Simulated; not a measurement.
# Si2Ru2Er, r2SCAN: a self-consistent calculation at fixed positions

Program: an electronic-structure code (development build), plane waves with its own PAW datasets. The cell matches entry 1528010 of the Crystallography Open Database, at 1.011 times its volume per atom.

## Input

Lengths are in Å, energies in eV and positions fractional. Keys for the starting density, mixing and convergence are left out.

```yaml
crystal:
  lattice:
    - [-2.02052641, 2.02052641, 4.92484492]
    - [2.02052641, -2.02052641, 4.92484492]
    - [2.02052641, 2.02052641, -4.92484492]
  atoms:
    - { symbol: Si, position: [0.378, 0.378, 0.0], spin: 0.0 }
    - { symbol: Si, position: [0.622, 0.622, 0.0], spin: 0.0 }
    - { symbol: Ru, position: [0.75, 0.25, 0.5], spin: 2.0 }
    - { symbol: Ru, position: [0.25, 0.75, 0.5], spin: 2.0 }
    - { symbol: Er, position: [0.0, 0.0, 0.0], spin: 3.0 }
kpoints:
  mp_grid: { grid: [5, 5, 6], shift: [0.5, 0.5, 0.0] }
magnetization:
  spin_polarized: true
scf:
  occupations: { method: fermi_dirac, width: 0.04 }
hamiltonian:
  pseudopotentials: { kind: paw }
  xc: r2scan
basis:
  ecutwfc: 500
```

## Result

- Free energy: -25163.7076 eV per cell, -5032.7415 eV per atom (its zero depends on the PAW datasets)
- Energy extrapolated to zero smearing: -25163.6987 eV per cell
- Valence electrons: 62
- k-points at the start of the run: 48
- Spin: collinear
- Total spin moment of the cell: about 3.0 μB

Electrons near each atom are the smooth valence density's integral over a sphere (radii in Å: Si 1.40, Ru 1.40, Er 1.40). The spheres may overlap, only waves up to 11 Å⁻¹ are summed, and the values aren't ionic charges. The spin moments are the program's own, from other spheres that don't overlap.

| Atom | Electrons | Spin moment, μB |
|---|---|---|
| Si 1 | 4.06 | 0.00 |
| Si 2 | 4.06 | 0.00 |
| Ru 3 | 15.53 | 0.01 |
| Ru 4 | 15.53 | 0.01 |
| Er 5 | 19.80 | 2.97 |

Long-wave Fourier components of the smooth valence density, as its integral over the cell times exp(-iG·r), in electrons:

| h k l | d, Å | Re | Im |
|---|---|---|---|
| 1 1 -1 | 4.925 | -7.96 | 0.00 |
| 0 1 0 | 3.739 | 13.7 | 0.00 |
| 0 1 -1 | 3.739 | 13.7 | 0.00 |
| 1 0 0 | 3.739 | 13.7 | 0.00 |
| 1 0 -1 | 3.739 | 13.7 | 0.00 |
| 0 0 1 | 2.857 | -2.73 | 0.00 |
| 1 -1 0 | 2.857 | -2.73 | 0.00 |
| 1 2 -2 | 2.548 | 13.5 | 0.00 |
| 1 2 -1 | 2.548 | 13.5 | 0.00 |
| 2 1 -2 | 2.548 | 13.5 | 0.00 |
| 2 1 -1 | 2.548 | 13.5 | 0.00 |
| 0 2 -1 | 2.472 | 28.1 | 0.00 |
| 1 1 0 | 2.472 | 28.1 | 0.00 |
| 1 1 -2 | 2.472 | 28.1 | 0.00 |

This state isn't known to be the ground state. An open f shell has many self-consistent states, and a run often ends in a higher one.
